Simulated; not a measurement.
# Fe4Cd8H4, PBE +U: a self-consistent calculation at fixed positions

Program: an electronic-structure code (development build), plane waves with its own PAW datasets. The cell is a known structure type with other elements put in, at an estimated volume. It was generated, and needn't be a real material.

## Input

Lengths are in Å, energies in eV and positions fractional. Keys for the starting density, mixing and convergence are left out.

```yaml
crystal:
  lattice:
    - [-4.88257359, 0.0, 0.0]
    - [0.0, 0.0, 3.86063902]
    - [0.0, 15.64442118, 3.86063902]
  atoms:
    - { symbol: Fe, position: [0.75, 0.19, 0.31] }
    - { symbol: Fe, position: [0.75, 0.19, 0.81] }
    - { symbol: Fe, position: [0.25, 0.81, 0.19] }
    - { symbol: Fe, position: [0.25, 0.81, 0.69] }
    - { symbol: Cd, position: [0.75, 0.81, 0.19] }
    - { symbol: Cd, position: [0.75, 0.81, 0.69] }
    - { symbol: Cd, position: [0.25, 0.19, 0.31] }
    - { symbol: Cd, position: [0.25, 0.19, 0.81] }
    - { symbol: Cd, position: [0.75, 0.577, 0.423] }
    - { symbol: Cd, position: [0.75, 0.577, 0.923] }
    - { symbol: Cd, position: [0.25, 0.423, 0.077] }
    - { symbol: Cd, position: [0.25, 0.423, 0.577] }
    - { symbol: H, position: [0.0, 0.0, 0.0] }
    - { symbol: H, position: [0.0, 0.0, 0.5] }
    - { symbol: H, position: [0.5, 0.0, 0.0] }
    - { symbol: H, position: [0.5, 0.0, 0.5] }
  symmetry: { detect: false, time_reversal: true }
kpoints:
  mp_grid: { grid: [4, 5, 2], shift: [0.5, 0.5, 0.0] }
magnetization:
  spin_polarized: true
scf:
  occupations: { method: cold, width: 0.024 }
  lower_state_search: "off"
hamiltonian:
  pseudopotentials: { kind: paw }
  xc: pbe
  hubbard:
    projectors: all-electron-ortho-atomic
    sites: [{ species: Fe, l: d, u_eff: 4.63 }]
basis:
  ecutwfc: 420
```

## Result

- Free energy: -84001.3150 eV per cell, -5250.0822 eV per atom (its zero depends on the PAW datasets)
- Energy extrapolated to zero smearing: -84001.3146 eV per cell
- Valence electrons: 228
- k-points at the start of the run: 20
- Spin: collinear

Electrons near each atom are the smooth valence density's integral over a sphere (radii in Å: Fe 1.40, Cd 1.40, H 0.66). The spheres may overlap, only waves up to 11 Å⁻¹ are summed, and the values aren't ionic charges. The spin moments are the program's own, from other spheres that don't overlap.

| Atom | Electrons | Spin moment, μB |
|---|---|---|
| Fe 1 | 15.51 | -2.81 |
| Fe 2 | 15.51 | 2.81 |
| Fe 3 | 15.51 | -2.81 |
| Fe 4 | 15.51 | 2.81 |
| Cd 5 | 18.92 | -0.01 |
| Cd 6 | 18.92 | 0.01 |
| Cd 7 | 18.92 | -0.01 |
| Cd 8 | 18.92 | 0.01 |
| Cd 9 | 18.66 | -0.01 |
| Cd 10 | 18.66 | 0.01 |
| Cd 11 | 18.66 | -0.01 |
| Cd 12 | 18.66 | 0.01 |
| H 13 | 0.51 | 0.00 |
| H 14 | 0.51 | 0.00 |
| H 15 | 0.51 | 0.00 |
| H 16 | 0.51 | 0.00 |

Long-wave Fourier components of the smooth valence density, as its integral over the cell times exp(-iG·r), in electrons:

| h k l | d, Å | Re | Im |
|---|---|---|---|
| 0 0 2 | 7.822 | -52.3 | 0.00 |
| 1 0 2 | 4.142 | -45.0 | 0.00 |
| 1 0 -2 | 4.142 | 45.0 | 0.00 |
| 0 0 4 | 3.911 | -11.8 | 0.00 |
| 0 1 0 | 3.748 | -9.53 | 0.00 |
| 0 1 2 | 3.748 | -9.53 | 0.00 |
| 0 1 4 | 3.103 | -95.3 | 0.00 |
| 0 1 -2 | 3.103 | -95.3 | 0.00 |
| 1 0 4 | 3.053 | -59.0 | 0.00 |
| 1 0 -4 | 3.053 | 59.0 | 0.00 |
| 1 1 0 | 2.973 | -32.3 | 0.00 |
| 1 1 2 | 2.973 | 32.3 | 0.00 |
| 1 -1 0 | 2.973 | 32.3 | 0.00 |
| 1 -1 -2 | 2.973 | -32.3 | 0.00 |

This state isn't known to be the ground state.
